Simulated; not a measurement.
# In2Al3, PBE with spin-orbit coupling: a self-consistent calculation at fixed positions

Program: an electronic-structure code (development build), plane waves with its own PAW datasets. The cell is a known structure type with other elements put in, at an estimated volume. It was generated, and needn't be a real material.

## Input

Lengths are in Å, energies in eV and positions fractional. Keys for the starting density, mixing and convergence are left out.

```yaml
crystal:
  lattice:
    - [3.627239, 0.0, 0.0]
    - [-1.81362, 3.141283, 0.0]
    - [-1.81362, 1.047094, 8.523304]
  atoms:
    - { symbol: In, position: [0.6, 0.4, 0.8] }
    - { symbol: In, position: [0.4, 0.6, 0.2] }
    - { symbol: Al, position: [0.789, 0.211, 0.367] }
    - { symbol: Al, position: [0.211, 0.789, 0.633] }
    - { symbol: Al, position: [0.0, 0.0, 0.0] }
kpoints:
  mp_grid: { grid: [6, 6, 2], shift: [0.5, 0.5, 0.0] }
magnetization:
  noncollinear: true
  spin_orbit: true
scf:
  occupations: { method: fermi_dirac }
hamiltonian:
  pseudopotentials: { kind: paw_fr }
  xc: pbe
basis:
  ecutwfc: 420
```

## Result

- Free energy: -12808.7178 eV per cell, -2561.7436 eV per atom (its zero depends on the PAW datasets)
- Energy extrapolated to zero smearing: -12808.6867 eV per cell
- Valence electrons: 35
- k-points at the start of the run: 24
- Spin: spinor wavefunctions, with every site's spin moment under 0.01 μB

Electrons near each atom are the smooth valence density's integral over a sphere (radii in Å: In 1.40, Al 1.40). The spheres may overlap, only waves up to 11 Å⁻¹ are summed, and the values aren't ionic charges.

| Atom | Electrons |
|---|---|
| In 1 | 11.86 |
| In 2 | 11.86 |
| Al 3 | 2.12 |
| Al 4 | 2.12 |
| Al 5 | 2.17 |

Long-wave Fourier components of the smooth valence density, as its integral over the cell times exp(-iG·r), in electrons:

| h k l | d, Å | Re | Im |
|---|---|---|---|
| 0 0 1 | 8.523 | 6.57 | 0.00 |
| 0 0 2 | 4.262 | -14.6 | 0.00 |
| 1 0 0 | 3.118 | -11.8 | 0.00 |
| 1 -1 -1 | 3.118 | -11.8 | 0.00 |
| 0 1 0 | 3.118 | -11.8 | 0.00 |
| 0 1 1 | 3.051 | 4.36 | 0.00 |
| 1 0 -1 | 3.051 | 4.36 | 0.00 |
| 1 -1 0 | 3.051 | 4.35 | 0.00 |
| 0 0 3 | 2.841 | -10.6 | 0.00 |
| 0 1 -1 | 2.819 | -10.8 | 0.00 |
| 1 -1 -2 | 2.819 | -10.8 | 0.00 |
| 1 0 1 | 2.819 | -10.8 | 0.00 |
| 0 1 2 | 2.677 | 14.1 | 0.00 |
| 1 0 -2 | 2.677 | 14.1 | 0.00 |

This state isn't known to be the ground state.
